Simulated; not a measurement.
# K4N4C4S4Se, a composed functional: a self-consistent calculation at fixed positions

Program: an electronic-structure code (development build), plane waves with its own PAW datasets. The cell is a crystal's, with a point defect. It was generated, and needn't be a real material.

## Input

Lengths are in Å, energies in eV and positions fractional. Keys for the starting density, mixing and convergence are left out.

```yaml
crystal:
  lattice:
    - [6.753828, 0.11505, -0.108935]
    - [0.130943, 8.223384, -0.050882]
    - [-0.108526, -0.044538, 7.036966]
  atoms:
    - { symbol: K, position: [0.209715, 0.00209, 0.748181] }
    - { symbol: K, position: [0.782652, 0.495183, 0.25023] }
    - { symbol: K, position: [0.791643, 0.994274, 0.258672] }
    - { symbol: K, position: [0.202834, 0.499795, 0.745835] }
    - { symbol: "N", position: [0.068784, 0.258902, 0.408103] }
    - { symbol: "N", position: [0.924939, 0.254727, 0.906667] }
    - { symbol: "N", position: [0.074699, 0.753939, 0.089615] }
    - { symbol: "N", position: [0.914134, 0.753418, 0.596413] }
    - { symbol: C, position: [0.207996, 0.247281, 0.281099] }
    - { symbol: C, position: [0.790107, 0.239553, 0.779233] }
    - { symbol: C, position: [0.20503, 0.749909, 0.231908] }
    - { symbol: C, position: [0.798972, 0.762505, 0.724352] }
    - { symbol: S, position: [0.380507, 0.249774, 0.090121] }
    - { symbol: S, position: [0.62274, 0.259283, 0.599139] }
    - { symbol: S, position: [0.383247, 0.760437, 0.40263] }
    - { symbol: S, position: [0.616447, 0.744497, 0.910496] }
    - { symbol: Se, position: [0.250563, 0.521868, 0.292767] }
kpoints:
  mp_grid: { grid: [3, 3, 3], shift: [0.0, 0.5, 0.0] }
magnetization:
  spin_polarized: false
scf:
  occupations: { method: cold, width: 0.2206 }
  lower_state_search: "off"
hamiltonian:
  pseudopotentials: { kind: paw }
  xc: { exchange: r2scan, correlation: pbesol }
total_charge: -2
basis:
  ecutwfc: 500
```

## Result

- Free energy: -17845.4663 eV per cell, -1049.7333 eV per atom (its zero depends on the PAW datasets)
- Energy extrapolated to zero smearing: -17845.4767 eV per cell
- Valence electrons: 114
- k-points at the start of the run: 14
- Spin: not polarised

Electrons near each atom are the smooth valence density's integral over a sphere (radii in Å: K 1.40, N 1.02, C 1.06, S 1.32, Se 1.40). The spheres may overlap, only waves up to 11 Å⁻¹ are summed, and the values aren't ionic charges.

| Atom | Electrons |
|---|---|
| K 1 | 7.83 |
| K 2 | 7.84 |
| K 3 | 7.83 |
| K 4 | 7.84 |
| N 5 | 5.05 |
| N 6 | 5.12 |
| N 7 | 5.09 |
| N 8 | 5.24 |
| C 9 | 4.22 |
| C 10 | 4.48 |
| C 11 | 4.57 |
| C 12 | 4.48 |
| S 13 | 5.49 |
| S 14 | 5.62 |
| S 15 | 5.83 |
| S 16 | 5.38 |
| Se 17 | 15.59 |

Long-wave Fourier components of the smooth valence density, as its integral over the cell times exp(-iG·r), in electrons:

| h k l | d, Å | Re | Im |
|---|---|---|---|
| 0 1 0 | 8.220 | -14.7 | 2.02 |
| 0 0 1 | 7.034 | -4.41 | -14.4 |
| 1 0 0 | 6.749 | 13.1 | -14.4 |
| 0 1 -1 | 5.375 | 1.06 | -14.0 |
| 0 1 1 | 5.314 | 5.74 | 13.0 |
| 1 1 0 | 5.301 | 1.91 | 13.5 |
| 1 -1 0 | 5.134 | -1.70 | 13.7 |
| 1 0 -1 | 4.948 | 9.54 | 2.82 |
| 1 0 1 | 4.795 | -9.89 | 4.01 |
| 1 1 -1 | 4.301 | -13.2 | -1.30 |
| 1 -1 -1 | 4.180 | -10.8 | -6.10 |
| 1 1 1 | 4.170 | 10.6 | -5.31 |
| 1 -1 1 | 4.115 | 13.7 | -2.76 |
| 0 2 0 | 4.110 | -5.48 | -1.00 |

This state isn't known to be the ground state.
